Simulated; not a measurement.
# I2Se2Na2, r2SCAN: a self-consistent calculation at fixed positions

Program: an electronic-structure code (development build), plane waves with its own PAW datasets. The cell is a known structure type with other elements put in, at an estimated volume. It was generated, and needn't be a real material.

## Input

Lengths are in Å, energies in eV and positions fractional. Keys for the starting density, mixing and convergence are left out.

```yaml
crystal:
  lattice:
    - [4.445641, 0.0, 0.0]
    - [-2.222821, 3.850043, 0.0]
    - [0.0, -2.566692, 10.670195]
  atoms:
    - { symbol: I, position: [0.1159, 0.2318, 0.3477] }
    - { symbol: I, position: [0.8841, 0.7682, 0.6523] }
    - { symbol: Se, position: [0.3017, 0.6034, 0.9051] }
    - { symbol: Se, position: [0.6983, 0.3966, 0.0949] }
    - { symbol: Na, position: [0.3885, 0.777, 0.1655] }
    - { symbol: Na, position: [0.6115, 0.223, 0.8345] }
kpoints:
  mp_grid: { grid: [5, 5, 2], shift: [0.0, 0.5, 0.5] }
magnetization:
  spin_polarized: false
scf:
  occupations: { method: fermi_dirac }
  lower_state_search: "off"
hamiltonian:
  pseudopotentials: { kind: paw }
  xc: r2scan
basis:
  ecutwfc: 500
```

## Result

- Free energy: -28990.9987 eV per cell, -4831.8331 eV per atom (its zero depends on the PAW datasets)
- Energy extrapolated to zero smearing: -28990.8614 eV per cell
- Valence electrons: 84
- k-points at the start of the run: 15
- Spin: not polarised

Electrons near each atom are the smooth valence density's integral over a sphere (radii in Å: I 1.40, Se 1.40, Na 1.40). The spheres may overlap, only waves up to 11 Å⁻¹ are summed, and the values aren't ionic charges.

| Atom | Electrons |
|---|---|
| I 1 | 15.00 |
| I 2 | 15.00 |
| Se 3 | 14.78 |
| Se 4 | 14.78 |
| Na 5 | 8.43 |
| Na 6 | 8.43 |

Long-wave Fourier components of the smooth valence density, as its integral over the cell times exp(-iG·r), in electrons:

| h k l | d, Å | Re | Im |
|---|---|---|---|
| 0 0 1 | 10.670 | 15.6 | 0.00 |
| 0 0 2 | 5.335 | -6.90 | 0.00 |
| 1 0 0 | 3.822 | -0.96 | 0.00 |
| 1 -1 0 | 3.822 | -0.96 | 0.00 |
| 0 1 -1 | 3.822 | -0.96 | 0.00 |
| 1 -1 1 | 3.743 | -14.4 | 0.00 |
| 0 1 0 | 3.743 | -14.4 | 0.00 |
| 1 0 -1 | 3.743 | -14.4 | 0.00 |
| 0 0 3 | 3.557 | 2.94 | 0.00 |
| 1 -1 -1 | 3.469 | -28.9 | 0.00 |
| 0 1 -2 | 3.469 | -28.9 | 0.00 |
| 1 0 1 | 3.469 | -28.9 | 0.00 |
| 1 0 -2 | 3.299 | -29.2 | 0.00 |
| 1 -1 2 | 3.299 | -29.2 | 0.00 |

This state isn't known to be the ground state.
